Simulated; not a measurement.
# Yb2N4H8, r2SCAN +U: a self-consistent calculation at fixed positions

Program: an electronic-structure code (development build), plane waves with its own PAW datasets. The cell is strained, with displaced atoms. It was generated, and needn't be a real material.

## Input

Lengths are in Å, energies in eV and positions fractional. Keys for the starting density, mixing and convergence are left out.

```yaml
crystal:
  lattice:
    - [-0.137895, 5.174379, -0.127357]
    - [5.12199, -0.137895, 0.126185]
    - [2.365608, 2.645856, -5.189745]
  atoms:
    - { symbol: Yb, position: [0.993696, 0.988916, 0.008707] }
    - { symbol: Yb, position: [0.753949, 0.251316, 0.490748] }
    - { symbol: "N", position: [0.24947, 0.222338, 0.510726] }
    - { symbol: "N", position: [0.980967, 0.497222, 0.004565] }
    - { symbol: "N", position: [0.497097, 0.001785, 0.990032] }
    - { symbol: "N", position: [0.750188, 0.770273, 0.498249] }
    - { symbol: H, position: [0.307865, 0.468734, 0.386142] }
    - { symbol: H, position: [0.211046, 0.564469, 0.892863] }
    - { symbol: H, position: [0.316423, 0.135732, 0.380781] }
    - { symbol: H, position: [0.898067, 0.579232, 0.881959] }
    - { symbol: H, position: [0.464988, 0.102972, 0.110428] }
    - { symbol: H, position: [0.540237, 0.699556, 0.617882] }
    - { symbol: H, position: [0.45942, 0.806915, 0.110533] }
    - { symbol: H, position: [0.846093, 0.688987, 0.60583] }
kpoints:
  mp_grid: { grid: [4, 4, 4], shift: [0.5, 0.0, 0.5] }
magnetization:
  spin_polarized: false
scf:
  occupations: { method: fermi_dirac }
hamiltonian:
  pseudopotentials: { kind: paw }
  xc: r2scan
  hubbard:
    projectors: all-electron-ortho-atomic
    sites: [{ species: Yb, l: f, u_eff: 5.27 }]
basis:
  ecutwfc: 500
```

## Result

- Free energy: -29286.0333 eV per cell, -2091.8595 eV per atom (its zero depends on the PAW datasets)
- Energy extrapolated to zero smearing: -29286.0293 eV per cell
- Valence electrons: 76
- k-points at the start of the run: 32
- Spin: not polarised

Electrons near each atom are the smooth valence density's integral over a sphere (radii in Å: Yb 1.40, N 1.02, H 0.66). The spheres may overlap, only waves up to 11 Å⁻¹ are summed, and the values aren't ionic charges.

| Atom | Electrons |
|---|---|
| Yb 1 | 22.14 |
| Yb 2 | 22.15 |
| N 3 | 5.14 |
| N 4 | 5.26 |
| N 5 | 5.32 |
| N 6 | 5.37 |
| H 7 | 0.75 |
| H 8 | 0.92 |
| H 9 | 1.01 |
| H 10 | 0.97 |
| H 11 | 0.98 |
| H 12 | 1.07 |
| H 13 | 1.07 |
| H 14 | 1.01 |

Eigenvalues of the Hubbard occupation matrices (for one spin):

- Yb 1 4f: 0.99 0.99 0.99 0.99 1.00 1.00 1.00
- Yb 2 4f: 0.99 0.99 0.99 1.00 1.00 1.00 1.00

Long-wave Fourier components of the smooth valence density, as its integral over the cell times exp(-iG·r), in electrons:

| h k l | d, Å | Re | Im |
|---|---|---|---|
| 0 0 1 | 5.180 | 0.04 | -1.94 |
| 1 0 1 | 4.712 | 19.8 | -19.0 |
| 0 1 0 | 4.673 | 20.1 | -17.2 |
| 1 0 0 | 4.537 | 18.9 | 20.1 |
| 0 1 1 | 4.501 | 16.6 | 19.1 |
| 1 -1 0 | 3.731 | -0.20 | -1.04 |
| 1 1 1 | 3.543 | -0.06 | -0.03 |
| 1 -1 1 | 3.131 | 17.3 | -0.85 |
| 1 0 2 | 2.936 | 15.7 | 16.3 |
| 1 -1 -1 | 2.934 | 17.0 | -1.28 |
| 0 1 -1 | 2.926 | 17.4 | 19.1 |
| 1 1 0 | 2.925 | 16.9 | 0.67 |
| 1 1 2 | 2.924 | 17.0 | 1.08 |
| 1 0 -1 | 2.810 | 15.4 | -15.1 |

This state isn't known to be the ground state.
